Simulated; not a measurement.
# Dy2H6O6, a composed functional: a self-consistent calculation at fixed positions

Program: an electronic-structure code (development build), plane waves with its own PAW datasets. The cell is strained, with displaced atoms. It was generated, and needn't be a real material.

## Input

Lengths are in Å, energies in eV and positions fractional. Keys for the starting density, mixing and convergence are left out.

```yaml
crystal:
  lattice:
    - [6.517684, -0.068762, -0.200773]
    - [-3.318392, 5.535184, 0.020339]
    - [-0.114248, -0.052597, 3.689044]
  atoms:
    - { symbol: Dy, position: [0.332151, 0.662157, 0.230457] }
    - { symbol: Dy, position: [0.682523, 0.351491, 0.758726] }
    - { symbol: H, position: [0.284749, 0.148569, 0.235871] }
    - { symbol: H, position: [0.153387, 0.29313, 0.792594] }
    - { symbol: H, position: [0.868967, 0.147414, 0.275986] }
    - { symbol: H, position: [0.710564, 0.862801, 0.761097] }
    - { symbol: H, position: [0.857788, 0.713348, 0.238822] }
    - { symbol: H, position: [0.15334, 0.868893, 0.719868] }
    - { symbol: O, position: [0.39275, 0.310707, 0.255524] }
    - { symbol: O, position: [0.082228, 0.391302, 0.729562] }
    - { symbol: O, position: [0.69075, 0.078415, 0.227934] }
    - { symbol: O, position: [0.598905, 0.685838, 0.746742] }
    - { symbol: O, position: [0.907405, 0.598475, 0.242932] }
    - { symbol: O, position: [0.295588, 0.904986, 0.752258] }
kpoints:
  mp_grid: { grid: [3, 4, 5], shift: [0.5, 0.0, 0.0] }
magnetization:
  spin_polarized: false
scf:
  occupations: { method: cold, width: 0.0255 }
hamiltonian:
  pseudopotentials: { kind: paw }
  xc: { exchange: r2scan, correlation: pbesol }
basis:
  ecutwfc: 500
```

## Result

- Free energy: -24776.8207 eV per cell, -1769.7729 eV per atom (its zero depends on the PAW datasets)
- Energy extrapolated to zero smearing: -24776.8152 eV per cell
- Valence electrons: 82
- k-points at the start of the run: 31
- Spin: not polarised

Electrons near each atom are the smooth valence density's integral over a sphere (radii in Å: Dy 1.40, H 0.66, O 0.95). The spheres may overlap, only waves up to 11 Å⁻¹ are summed, and the values aren't ionic charges.

| Atom | Electrons |
|---|---|
| Dy 1 | 17.58 |
| Dy 2 | 17.60 |
| H 3 | 1.24 |
| H 4 | 1.03 |
| H 5 | 0.97 |
| H 6 | 1.03 |
| H 7 | 1.11 |
| H 8 | 1.51 |
| O 9 | 5.94 |
| O 10 | 5.87 |
| O 11 | 5.83 |
| O 12 | 5.87 |
| O 13 | 5.92 |
| O 14 | 6.01 |

Long-wave Fourier components of the smooth valence density, as its integral over the cell times exp(-iG·r), in electrons:

| h k l | d, Å | Re | Im |
|---|---|---|---|
| 1 -1 0 | 5.657 | -17.9 | 0.32 |
| 1 0 0 | 5.545 | -16.8 | 0.48 |
| 0 1 0 | 5.498 | -20.9 | 0.88 |
| 0 0 1 | 3.683 | 2.71 | 0.11 |
| 2 -1 0 | 3.253 | 14.1 | -1.73 |
| 1 -2 0 | 3.225 | 14.5 | 1.79 |
| 1 0 -1 | 3.169 | 12.7 | -1.06 |
| 1 1 0 | 3.163 | 15.0 | -2.85 |
| 1 -1 -1 | 3.142 | -15.9 | 0.87 |
| 0 1 -1 | 3.103 | -13.0 | 1.92 |
| 1 -1 1 | 3.033 | 12.5 | 0.12 |
| 0 1 1 | 3.018 | 12.0 | 0.02 |
| 1 0 1 | 2.976 | -15.1 | 1.43 |
| 2 -2 0 | 2.828 | -14.9 | 0.25 |

This state isn't known to be the ground state.
